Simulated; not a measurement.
# K2S8Lu4, PBE: a self-consistent calculation at fixed positions

Program: an electronic-structure code (development build), plane waves with its own PAW datasets. The cell is a known structure type with other elements put in, at an estimated volume. It was generated, and needn't be a real material.

## Input

Lengths are in Å, energies in eV and positions fractional. Keys for the starting density, mixing and convergence are left out.

```yaml
crystal:
  lattice:
    - [0.0, 5.666169, 5.666169]
    - [5.666169, 0.0, 5.666169]
    - [5.666169, 5.666169, 0.0]
  atoms:
    - { symbol: K, position: [0.0, 0.0, 0.0] }
    - { symbol: K, position: [0.25, 0.25, 0.25] }
    - { symbol: S, position: [0.376, 0.376, 0.376] }
    - { symbol: S, position: [0.378, 0.874, 0.874] }
    - { symbol: S, position: [0.376, 0.376, 0.872] }
    - { symbol: S, position: [0.874, 0.378, 0.874] }
    - { symbol: S, position: [0.872, 0.376, 0.376] }
    - { symbol: S, position: [0.874, 0.874, 0.874] }
    - { symbol: S, position: [0.376, 0.872, 0.376] }
    - { symbol: S, position: [0.874, 0.874, 0.378] }
    - { symbol: Lu, position: [0.625, 0.625, 0.625] }
    - { symbol: Lu, position: [0.125, 0.625, 0.625] }
    - { symbol: Lu, position: [0.625, 0.625, 0.125] }
    - { symbol: Lu, position: [0.625, 0.125, 0.625] }
kpoints:
  mp_grid: { grid: [3, 3, 3], shift: [0.0, 0.0, 0.0] }
magnetization:
  spin_polarized: false
scf:
  occupations: { method: gaussian, width: 0.0417 }
  lower_state_search: "off"
hamiltonian:
  pseudopotentials: { kind: paw }
  xc: pbe
basis:
  ecutwfc: 420
```

## Result

- Free energy: -69238.0318 eV per cell, -4945.5737 eV per atom (its zero depends on the PAW datasets)
- Energy extrapolated to zero smearing: -69238.0160 eV per cell
- Valence electrons: 166
- k-points at the start of the run: 4
- Spin: not polarised

Electrons near each atom are the smooth valence density's integral over a sphere (radii in Å: K 1.40, S 1.32, Lu 1.40). The spheres may overlap, only waves up to 11 Å⁻¹ are summed, and the values aren't ionic charges.

| Atom | Electrons |
|---|---|
| K 1 | 8.28 |
| K 2 | 8.28 |
| S 3 | 5.32 |
| S 4 | 5.32 |
| S 5 | 5.32 |
| S 6 | 5.32 |
| S 7 | 5.32 |
| S 8 | 5.32 |
| S 9 | 5.32 |
| S 10 | 5.32 |
| Lu 11 | 22.68 |
| Lu 12 | 22.68 |
| Lu 13 | 22.68 |
| Lu 14 | 22.68 |

Long-wave Fourier components of the smooth valence density, as its integral over the cell times exp(-iG·r), in electrons:

| h k l | d, Å | Re | Im |
|---|---|---|---|
| 0 0 1 | 6.543 | -24.4 | 24.4 |
| 0 1 0 | 6.543 | -24.4 | 24.4 |
| 1 0 0 | 6.543 | -24.4 | 24.4 |
| 1 1 1 | 6.543 | -24.4 | -24.4 |
| 0 1 -1 | 4.007 | 12.6 | 0.00 |
| 1 0 -1 | 4.007 | 12.6 | 0.00 |
| 1 1 2 | 4.007 | 12.6 | 0.00 |
| 1 -1 0 | 4.007 | 12.6 | 0.00 |
| 1 2 1 | 4.007 | 12.6 | 0.00 |
| 2 1 1 | 4.007 | 12.6 | 0.00 |
| 0 1 2 | 3.417 | 31.5 | 31.5 |
| 0 2 1 | 3.417 | 31.5 | 31.5 |
| 1 0 2 | 3.417 | 31.5 | 31.5 |
| 1 -1 1 | 3.417 | 31.5 | -31.5 |

This state isn't known to be the ground state.
